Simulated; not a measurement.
# Sn4Si, PBE with spin-orbit coupling: a self-consistent calculation at fixed positions

Program: an electronic-structure code (development build), plane waves with its own PAW datasets. The cell is a known structure type with other elements put in, then strained and with its atoms displaced. It was generated, and needn't be a real material.

## Input

Lengths are in Å, energies in eV and positions fractional. Keys for the starting density, mixing and convergence are left out.

```yaml
crystal:
  lattice:
    - [4.919972, -0.000904, 0.001246]
    - [-0.000904, 5.041979, 0.033494]
    - [0.001246, 0.033494, 4.96025]
  atoms:
    - { symbol: Sn, position: [0.986095, 0.499316, 0.506178] }
    - { symbol: Sn, position: [0.508411, 0.00945, 0.490517] }
    - { symbol: Sn, position: [0.520656, 0.508351, 0.001345] }
    - { symbol: Sn, position: [0.009886, 0.001515, 0.994867] }
    - { symbol: Si, position: [0.486734, 0.498014, 0.500972] }
kpoints:
  mp_grid: { grid: [4, 4, 4], shift: [0.0, 0.0, 0.0] }
magnetization:
  noncollinear: true
  spin_orbit: true
scf:
  occupations: { method: fermi_dirac }
hamiltonian:
  pseudopotentials: { kind: paw_fr }
  xc: pbe
basis:
  ecutwfc: 420
```

## Result

- Free energy: -24738.6736 eV per cell, -4947.7347 eV per atom (its zero depends on the PAW datasets)
- Energy extrapolated to zero smearing: -24738.6322 eV per cell
- Valence electrons: 60
- k-points at the start of the run: 36
- Spin: spinor wavefunctions, with every site's spin moment under 0.01 μB

Electrons near each atom are the smooth valence density's integral over a sphere (radii in Å: Sn 1.40, Si 1.40). The spheres may overlap, only waves up to 11 Å⁻¹ are summed, and the values aren't ionic charges.

| Atom | Electrons |
|---|---|
| Sn 1 | 12.35 |
| Sn 2 | 12.30 |
| Sn 3 | 12.33 |
| Sn 4 | 12.07 |
| Si 5 | 3.97 |

Long-wave Fourier components of the smooth valence density, as its integral over the cell times exp(-iG·r), in electrons:

| h k l | d, Å | Re | Im |
|---|---|---|---|
| 0 1 0 | 5.042 | -2.62 | -0.26 |
| 0 0 1 | 4.960 | -2.56 | 0.05 |
| 1 0 0 | 4.920 | -2.52 | 2.10 |
| 0 1 1 | 3.560 | 1.70 | 0.46 |
| 1 -1 0 | 3.522 | 1.64 | -1.91 |
| 1 1 0 | 3.521 | 1.57 | -1.99 |
| 0 1 -1 | 3.512 | 1.70 | 1.54 |
| 1 0 1 | 3.494 | 1.72 | 0.73 |
| 1 0 -1 | 3.492 | 1.66 | -1.80 |
| 1 1 1 | 2.884 | 30.2 | -1.89 |
| 1 -1 -1 | 2.884 | 30.2 | -0.74 |
| 1 -1 1 | 2.859 | 30.1 | -0.03 |
| 1 1 -1 | 2.858 | 29.8 | -2.57 |
| 0 2 0 | 2.521 | 28.0 | -1.58 |

This state isn't known to be the ground state.
